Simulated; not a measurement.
# NdTl3, a composed functional: a self-consistent calculation at fixed positions

Program: an electronic-structure code (development build), plane waves with its own PAW datasets. The cell is a known structure type with other elements put in, at an estimated volume. It was generated, and needn't be a real material.

## Input

Lengths are in Å, energies in eV and positions fractional. Keys for the starting density, mixing and convergence are left out.

```yaml
crystal:
  lattice:
    - [4.718882, 0.0, 0.0]
    - [0.0, 4.718882, 0.0]
    - [0.0, 0.0, 4.718882]
  atoms:
    - { symbol: Nd, position: [0.0, 0.0, 0.0] }
    - { symbol: Tl, position: [0.0, 0.5, 0.5] }
    - { symbol: Tl, position: [0.5, 0.0, 0.5] }
    - { symbol: Tl, position: [0.5, 0.5, 0.0] }
kpoints:
  mp_grid: { grid: [4, 4, 4], shift: [0.5, 0.5, 0.5] }
magnetization:
  spin_polarized: false
scf:
  occupations: { method: fermi_dirac, width: 0.0404 }
  lower_state_search: "off"
hamiltonian:
  pseudopotentials: { kind: paw }
  xc: { exchange: rpbe, correlation: lyp }
basis:
  ecutwfc: 420
```

## Result

- Free energy: -41665.3419 eV per cell, -10416.3355 eV per atom (its zero depends on the PAW datasets)
- Energy extrapolated to zero smearing: -41665.2939 eV per cell
- Valence electrons: 53
- k-points at the start of the run: 4
- Spin: not polarised

Electrons near each atom are the smooth valence density's integral over a sphere (radii in Å: Nd 1.40, Tl 1.40). The spheres may overlap, only waves up to 11 Å⁻¹ are summed, and the values aren't ionic charges.

| Atom | Electrons |
|---|---|
| Nd 1 | 11.59 |
| Tl 2 | 11.39 |
| Tl 3 | 11.39 |
| Tl 4 | 11.39 |

Long-wave Fourier components of the smooth valence density, as its integral over the cell times exp(-iG·r), in electrons:

| h k l | d, Å | Re | Im |
|---|---|---|---|
| 0 0 1 | 4.719 | 0.11 | 0.00 |
| 0 1 0 | 4.719 | 0.11 | 0.00 |
| 1 0 0 | 4.719 | 0.11 | 0.00 |
| 0 1 1 | 3.337 | -0.37 | 0.00 |
| 0 1 -1 | 3.337 | -0.37 | 0.00 |
| 1 0 1 | 3.337 | -0.37 | 0.00 |
| 1 0 -1 | 3.337 | -0.37 | 0.00 |
| 1 1 0 | 3.337 | -0.37 | 0.00 |
| 1 -1 0 | 3.337 | -0.37 | 0.00 |
| 1 1 1 | 2.724 | 24.2 | 0.00 |
| 1 1 -1 | 2.724 | 24.2 | 0.00 |
| 1 -1 1 | 2.724 | 24.2 | 0.00 |
| 1 -1 -1 | 2.724 | 24.2 | 0.00 |
| 0 0 2 | 2.359 | 19.7 | 0.00 |

This state isn't known to be the ground state.
